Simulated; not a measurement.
# Cu3BTm, HSE06: a self-consistent calculation at fixed positions

Program: an electronic-structure code (development build), plane waves with its own PAW datasets. The cell is a known structure type with other elements put in, at an estimated volume. It was generated, and needn't be a real material.

## Input

Lengths are in Å, energies in eV and positions fractional. Keys for the starting density, mixing and convergence are left out.

```yaml
crystal:
  lattice:
    - [4.08767131, 0.0, 0.0]
    - [0.0, 4.08767131, 0.0]
    - [0.0, 0.0, 4.08767131]
  atoms:
    - { symbol: Cu, position: [0.0, 0.5, 0.5], spin: 0.7 }
    - { symbol: Cu, position: [0.5, 0.0, 0.5], spin: -0.7 }
    - { symbol: Cu, position: [0.5, 0.5, 0.0], spin: 0.7 }
    - { symbol: B, position: [0.5, 0.5, 0.5] }
    - { symbol: Tm, position: [0.0, 0.0, 0.0], spin: -1.4 }
  symmetry: { detect: false, time_reversal: true }
kpoints:
  mp_grid: { grid: [3, 3, 3], shift: [0, 0, 0] }
magnetization:
  spin_polarized: true
scf:
  occupations: { method: gaussian, width: 0.2913 }
hamiltonian:
  pseudopotentials: { kind: paw }
  xc: hse06
basis:
  ecutwfc: 420
```

## Result

The hybrid ran on the mesh above. Its free energy and density were then corrected to a 5×5×5 mesh, by adding the change that a PBE run showed between the two meshes.

- Free energy: -32939.3602 eV per cell, -6587.8720 eV per atom (its zero depends on the PAW datasets)
- Valence electrons: 83
- k-points at the start of the run: 14
- Spin: collinear
- Total spin moment of the cell: about -2.2 μB

Electrons near each atom are the smooth valence density's integral over a sphere (radii in Å: Cu 1.40, B 1.15, Tm 1.40). The spheres may overlap, only waves up to 11 Å⁻¹ are summed, and the values aren't ionic charges. The spin moments are the program's own, from other spheres that don't overlap.

| Atom | Electrons | Spin moment, μB |
|---|---|---|
| Cu 1 | 18.92 | 0.00 |
| Cu 2 | 18.91 | 0.00 |
| Cu 3 | 18.92 | 0.00 |
| B 4 | 3.16 | 0.01 |
| Tm 5 | 20.64 | -2.03 |

Long-wave Fourier components of the smooth valence density, as its integral over the cell times exp(-iG·r), in electrons:

| h k l | d, Å | Re | Im |
|---|---|---|---|
| 0 0 1 | 4.088 | -0.32 | 0.00 |
| 0 1 0 | 4.088 | -0.32 | 0.00 |
| 1 0 0 | 4.088 | -0.32 | 0.00 |
| 0 1 1 | 2.890 | 2.10 | 0.00 |
| 0 1 -1 | 2.890 | 2.10 | 0.00 |
| 1 0 1 | 2.890 | 2.10 | 0.00 |
| 1 0 -1 | 2.890 | 2.10 | 0.00 |
| 1 1 0 | 2.890 | 2.10 | 0.00 |
| 1 -1 0 | 2.890 | 2.10 | 0.00 |
| 1 1 1 | 2.360 | 50.8 | 0.00 |
| 1 1 -1 | 2.360 | 50.8 | 0.00 |
| 1 -1 1 | 2.360 | 50.8 | 0.00 |
| 1 -1 -1 | 2.360 | 50.8 | 0.00 |
| 0 0 2 | 2.044 | 46.9 | 0.00 |

This state isn't known to be the ground state. A hybrid can settle in a wrong state on a partly filled d or f shell, so these values are doubtful.
